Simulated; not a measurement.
# NC4H7, a composed functional: a self-consistent calculation at fixed positions

Program: an electronic-structure code (development build), plane waves with its own PAW datasets. The system is an isolated atom, molecule or cluster in a periodic box.

## Input

Lengths are in Å, energies in eV and positions fractional. Keys for the starting density, mixing and convergence are left out.

```yaml
crystal:
  lattice:
    - [13.912489, 0.0, 0.0]
    - [0.0, 16.524219, 0.0]
    - [0.0, 0.0, 15.686229]
  atoms:
    - { symbol: "N", position: [0.457121794, 0.402995867, 0.558546093] }
    - { symbol: C, position: [0.502959043, 0.458472269, 0.496291244] }
    - { symbol: C, position: [0.520653174, 0.543034865, 0.524029463] }
    - { symbol: C, position: [0.52158082, 0.429139457, 0.41839403] }
    - { symbol: C, position: [0.4787573, 0.581657035, 0.581574319] }
    - { symbol: H, position: [0.498018748, 0.354109142, 0.556233825] }
    - { symbol: H, position: [0.467424551, 0.431573356, 0.626973626] }
    - { symbol: H, position: [0.579415527, 0.573861651, 0.490041051] }
    - { symbol: H, position: [0.547509048, 0.474476303, 0.373026374] }
    - { symbol: H, position: [0.508180315, 0.367682638, 0.404714685] }
    - { symbol: H, position: [0.485286215, 0.645890858, 0.594723255] }
    - { symbol: H, position: [0.420584473, 0.553656028, 0.61531192] }
kpoints:
  mp_grid: { grid: [1, 1, 1], shift: [0.0, 0.0, 0.0] }
magnetization:
  spin_polarized: false
scf:
  occupations: { method: fermi_dirac }
  lower_state_search: "off"
hamiltonian:
  pseudopotentials: { kind: paw }
  xc: { exchange: r2scan, correlation: pbesol }
basis:
  ecutwfc: 500
```

## Result

- Free energy: -1508.1815 eV per cell, -125.6818 eV per atom (its zero depends on the PAW datasets)
- Energy extrapolated to zero smearing: -1508.1815 eV per cell
- Valence electrons: 28
- k-points at the start of the run: 1
- Spin: not polarised

Electrons near each atom are the smooth valence density's integral over a sphere (radii in Å: N 1.02, C 1.06, H 0.66). The spheres may overlap, only waves up to 11 Å⁻¹ are summed, and the values aren't ionic charges.

| Atom | Electrons |
|---|---|
| N 1 | 5.33 |
| C 2 | 4.70 |
| C 3 | 4.85 |
| C 4 | 4.64 |
| C 5 | 4.81 |
| H 6 | 1.03 |
| H 7 | 0.73 |
| H 8 | 0.87 |
| H 9 | 0.87 |
| H 10 | 0.92 |
| H 11 | 0.88 |
| H 12 | 0.91 |

Long-wave Fourier components of the smooth valence density, as its integral over the cell times exp(-iG·r), in electrons:

| h k l | d, Å | Re | Im |
|---|---|---|---|
| 0 1 0 | 16.524 | -24.2 | -3.11 |
| 0 0 1 | 15.686 | -24.9 | 3.14 |
| 1 0 0 | 13.912 | -26.7 | -0.77 |
| 0 1 1 | 11.377 | 20.0 | 0.34 |
| 0 1 -1 | 11.377 | 23.0 | 5.26 |
| 1 1 0 | 10.643 | 22.6 | 3.48 |
| 1 -1 0 | 10.643 | 23.5 | -2.50 |
| 1 0 1 | 10.409 | 25.4 | -2.35 |
| 1 0 -1 | 10.409 | 22.1 | 3.54 |
| 1 1 1 | 8.807 | -20.0 | -1.01 |
| 1 1 -1 | 8.807 | -20.1 | -5.08 |
| 1 -1 1 | 8.807 | -23.9 | 4.91 |
| 1 -1 -1 | 8.807 | -18.2 | -0.23 |
| 0 2 0 | 8.262 | 14.6 | 4.77 |

This state isn't known to be the ground state.
